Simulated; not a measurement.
# ReF6Na2, PBEsol: a self-consistent calculation at fixed positions

Program: an electronic-structure code (development build), plane waves with its own PAW datasets. The cell is a known structure type with other elements put in, then strained and with its atoms displaced. It was generated, and needn't be a real material.

## Input

Lengths are in Å, energies in eV and positions fractional. Keys for the starting density, mixing and convergence are left out.

```yaml
crystal:
  lattice:
    - [2.881508, 4.996137, 0.002237]
    - [-2.880869, 4.995768, 0.003388]
    - [-0.0009, 0.002538, 4.502741]
  atoms:
    - { symbol: Re, position: [0.01045, 0.007894, 0.010251] }
    - { symbol: F, position: [0.165643, 0.636379, 0.194245] }
    - { symbol: F, position: [0.131931, 0.186774, 0.180715] }
    - { symbol: F, position: [0.649207, 0.170991, 0.171216] }
    - { symbol: F, position: [0.811999, 0.371987, 0.839309] }
    - { symbol: F, position: [0.329165, 0.8545, 0.779474] }
    - { symbol: F, position: [0.862072, 0.823046, 0.780751] }
    - { symbol: Na, position: [0.348628, 0.345428, 0.706683] }
    - { symbol: Na, position: [0.675937, 0.625994, 0.338514] }
kpoints:
  mp_grid: { grid: [4, 4, 4], shift: [0.5, 0.5, 0.0] }
magnetization:
  spin_polarized: false
scf:
  occupations: { method: gaussian, width: 0.1236 }
  lower_state_search: "off"
hamiltonian:
  pseudopotentials: { kind: paw }
  xc: pbesol
basis:
  ecutwfc: 420
```

## Result

- Free energy: -18493.1794 eV per cell, -2054.7977 eV per atom (its zero depends on the PAW datasets)
- Energy extrapolated to zero smearing: -18493.1239 eV per cell
- Valence electrons: 75
- k-points at the start of the run: 32
- Spin: not polarised

Electrons near each atom are the smooth valence density's integral over a sphere (radii in Å: Re 1.40, F 0.96, Na 1.40). The spheres may overlap, only waves up to 11 Å⁻¹ are summed, and the values aren't ionic charges.

| Atom | Electrons |
|---|---|
| Re 1 | 14.88 |
| F 2 | 6.69 |
| F 3 | 6.90 |
| F 4 | 6.72 |
| F 5 | 6.73 |
| F 6 | 6.74 |
| F 7 | 6.71 |
| Na 8 | 8.10 |
| Na 9 | 8.10 |

Long-wave Fourier components of the smooth valence density, as its integral over the cell times exp(-iG·r), in electrons:

| h k l | d, Å | Re | Im |
|---|---|---|---|
| 1 1 0 | 4.996 | 11.2 | -1.05 |
| 1 0 0 | 4.992 | 11.0 | 0.04 |
| 0 1 0 | 4.992 | 5.37 | -1.85 |
| 0 0 1 | 4.503 | 18.5 | 0.78 |
| 1 1 1 | 3.347 | 10.3 | -0.67 |
| 0 1 1 | 3.345 | 10.8 | -3.55 |
| 1 0 1 | 3.344 | 16.1 | -3.09 |
| 1 0 -1 | 3.343 | 11.6 | 1.37 |
| 1 1 -1 | 3.343 | 14.9 | 0.80 |
| 0 1 -1 | 3.342 | 13.8 | -6.54 |
| 2 1 0 | 2.884 | 10.3 | -1.72 |
| 1 2 0 | 2.883 | 9.85 | -0.75 |
| 1 -1 0 | 2.881 | 9.91 | -4.38 |
| 2 2 0 | 2.498 | -23.1 | -2.14 |

This state isn't known to be the ground state.
